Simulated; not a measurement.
# Cu2Bi4O8, PBE: a self-consistent calculation at fixed positions

Program: an electronic-structure code (development build), plane waves with its own PAW datasets. The cell is a slab in vacuum. It was generated, and needn't be a real material.

## Input

Lengths are in Å, energies in eV and positions fractional. Keys for the starting density, mixing and convergence are left out.

```yaml
crystal:
  lattice:
    - [5.978349, 0.0, 0.0]
    - [-2.98866, -6.171029, 0.0]
    - [0.0, 0.0, 22.12447622]
  atoms:
    - { symbol: Cu, position: [0.898389, 0.989111, 0.52255914], spin: 1.0 }
    - { symbol: Cu, position: [0.392757, 0.018226, 0.52542043], spin: -1.0 }
    - { symbol: Bi, position: [0.931852, 0.472433, 0.4805842], spin: 0.0 }
    - { symbol: Bi, position: [0.596873, 0.825403, 0.38878237], spin: 0.0 }
    - { symbol: Bi, position: [0.453883, 0.481154, 0.56908763], spin: 0.0 }
    - { symbol: Bi, position: [0.263678, 0.145181, 0.38418989], spin: 0.0 }
    - { symbol: O, position: [0.502144, 0.298951, 0.49483322], spin: 0.0 }
    - { symbol: O, position: [0.284544, 0.896166, 0.4424692], spin: 0.0 }
    - { symbol: O, position: [0.194327, 0.687689, 0.55876938], spin: 0.0 }
    - { symbol: O, position: [0.412859, 0.117866, 0.60321125], spin: 0.0 }
    - { symbol: O, position: [0.011189, 0.280209, 0.55582194], spin: 0.0 }
    - { symbol: O, position: [0.874692, 0.06625, 0.44997147], spin: 0.0 }
    - { symbol: O, position: [0.680796, 0.71841, 0.49690644], spin: 0.0 }
    - { symbol: O, position: [0.793079, 0.900722, 0.61581011], spin: 0.0 }
kpoints:
  mp_grid: { grid: [4, 3, 1], shift: [0.5, 0.5, 0.0] }
magnetization:
  spin_polarized: true
scf:
  occupations: { method: fermi_dirac }
hamiltonian:
  pseudopotentials: { kind: paw }
  xc: pbe
efield:
  axis: 3
  dipole_correction: true
basis:
  ecutwfc: 420
```

## Result

- Free energy: -67359.8486 eV per cell, -4811.4178 eV per atom (its zero depends on the PAW datasets)
- Energy extrapolated to zero smearing: -67359.7365 eV per cell
- Valence electrons: 146
- k-points at the start of the run: 6
- Spin: collinear
- Total spin moment of the cell: about -1.8 μB

Electrons near each atom are the smooth valence density's integral over a sphere (radii in Å: Cu 1.40, Bi 1.40, O 0.95). The spheres may overlap, only waves up to 11 Å⁻¹ are summed, and the values aren't ionic charges. The spin moments are the program's own, from other spheres that don't overlap.

| Atom | Electrons | Spin moment, μB |
|---|---|---|
| Cu 1 | 19.52 | -0.03 |
| Cu 2 | 19.05 | -0.07 |
| Bi 3 | 12.58 | 0.00 |
| Bi 4 | 12.63 | 0.00 |
| Bi 5 | 12.62 | -0.01 |
| Bi 6 | 12.66 | 0.00 |
| O 7 | 5.64 | -0.01 |
| O 8 | 5.56 | 0.01 |
| O 9 | 5.42 | -0.05 |
| O 10 | 5.40 | -0.43 |
| O 11 | 5.51 | -0.03 |
| O 12 | 5.66 | 0.02 |
| O 13 | 5.59 | -0.01 |
| O 14 | 5.20 | -1.07 |

Long-wave Fourier components of the smooth valence density, as its integral over the cell times exp(-iG·r), in electrons:

| h k l | d, Å | Re | Im |
|---|---|---|---|
| 0 0 1 | 22.125 | -131 | -1.57 |
| 0 0 2 | 11.062 | 94.2 | -1.82 |
| 0 0 3 | 7.375 | -51.2 | 11.0 |
| 0 1 0 | 6.171 | 36.3 | -2.71 |
| 0 1 1 | 5.944 | -29.7 | -2.90 |
| 0 1 -1 | 5.944 | -33.0 | 8.47 |
| 0 0 4 | 5.531 | 18.7 | -22.0 |
| 0 1 2 | 5.389 | 16.1 | 4.89 |
| 0 1 -2 | 5.389 | 22.5 | -10.8 |
| 1 0 0 | 5.381 | -11.7 | -3.57 |
| 1 -1 0 | 5.380 | 13.9 | 1.23 |
| 1 0 1 | 5.228 | 6.65 | 2.96 |
| 1 0 -1 | 5.228 | 9.70 | 1.21 |
| 1 -1 1 | 5.228 | -9.47 | -0.38 |

This state isn't known to be the ground state.
